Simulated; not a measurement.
# Zn6As4, a composed functional: a self-consistent calculation at fixed positions

Program: an electronic-structure code (development build), plane waves with its own PAW datasets. The cell is a known structure type with other elements put in, at an estimated volume. It was generated, and needn't be a real material.

## Input

Lengths are in Å, energies in eV and positions fractional. Keys for the starting density, mixing and convergence are left out.

```yaml
crystal:
  lattice:
    - [5.933207, 0.0, 0.0]
    - [0.0, 5.933207, 0.0]
    - [0.0, 0.0, 5.933207]
  atoms:
    - { symbol: Zn, position: [0.0, 0.5, 0.5] }
    - { symbol: Zn, position: [0.0, 0.5, 0.0] }
    - { symbol: Zn, position: [0.5, 0.0, 0.5] }
    - { symbol: Zn, position: [0.0, 0.0, 0.5] }
    - { symbol: Zn, position: [0.5, 0.0, 0.0] }
    - { symbol: Zn, position: [0.5, 0.5, 0.0] }
    - { symbol: As, position: [0.25, 0.25, 0.25] }
    - { symbol: As, position: [0.25, 0.75, 0.75] }
    - { symbol: As, position: [0.75, 0.75, 0.25] }
    - { symbol: As, position: [0.75, 0.25, 0.75] }
kpoints:
  mp_grid: { grid: [2, 2, 2], shift: [0, 0, 0] }
magnetization:
  spin_polarized: false
scf:
  occupations: { method: fermi_dirac, width: 0.0857 }
hamiltonian:
  pseudopotentials: { kind: paw }
  xc:
    exchange: pbe
    correlation: pbe
    exx: { coeff: 0.115, omega: 0.182 }
basis:
  ecutwfc: 420
```

## Result

The hybrid ran on the mesh above. Its free energy and density were then corrected to a 3×3×3 mesh, by adding the change that a PBE run showed between the two meshes.

- Free energy: -39340.2467 eV per cell, -3934.0247 eV per atom (its zero depends on the PAW datasets)
- Valence electrons: 132
- k-points at the start of the run: 4
- Spin: not polarised

Electrons near each atom are the smooth valence density's integral over a sphere (radii in Å: Zn 1.40, As 1.40). The spheres may overlap, only waves up to 11 Å⁻¹ are summed, and the values aren't ionic charges.

| Atom | Electrons |
|---|---|
| Zn 1 | 11.22 |
| Zn 2 | 11.22 |
| Zn 3 | 11.22 |
| Zn 4 | 11.22 |
| Zn 5 | 11.22 |
| Zn 6 | 11.22 |
| As 7 | 14.30 |
| As 8 | 14.30 |
| As 9 | 14.30 |
| As 10 | 14.30 |

Long-wave Fourier components of the smooth valence density, as its integral over the cell times exp(-iG·r), in electrons:

| h k l | d, Å | Re | Im |
|---|---|---|---|
| 0 1 1 | 4.195 | -19.3 | 0.00 |
| 0 1 -1 | 4.195 | -19.3 | 0.00 |
| 1 0 1 | 4.195 | -19.3 | 0.00 |
| 1 0 -1 | 4.195 | -19.3 | 0.00 |
| 1 1 0 | 4.195 | -19.3 | 0.00 |
| 1 -1 0 | 4.195 | -19.3 | 0.00 |
| 1 1 1 | 3.425 | 0.00 | 43.7 |
| 1 1 -1 | 3.425 | 0.00 | -43.7 |
| 1 -1 1 | 3.425 | 0.00 | -43.7 |
| 1 -1 -1 | 3.425 | 0.00 | 43.7 |
| 0 0 2 | 2.967 | 10.2 | 0.00 |
| 0 2 0 | 2.967 | 10.2 | 0.00 |
| 2 0 0 | 2.967 | 10.2 | 0.00 |
| 1 1 2 | 2.422 | -14.8 | 0.00 |

This state isn't known to be the ground state.
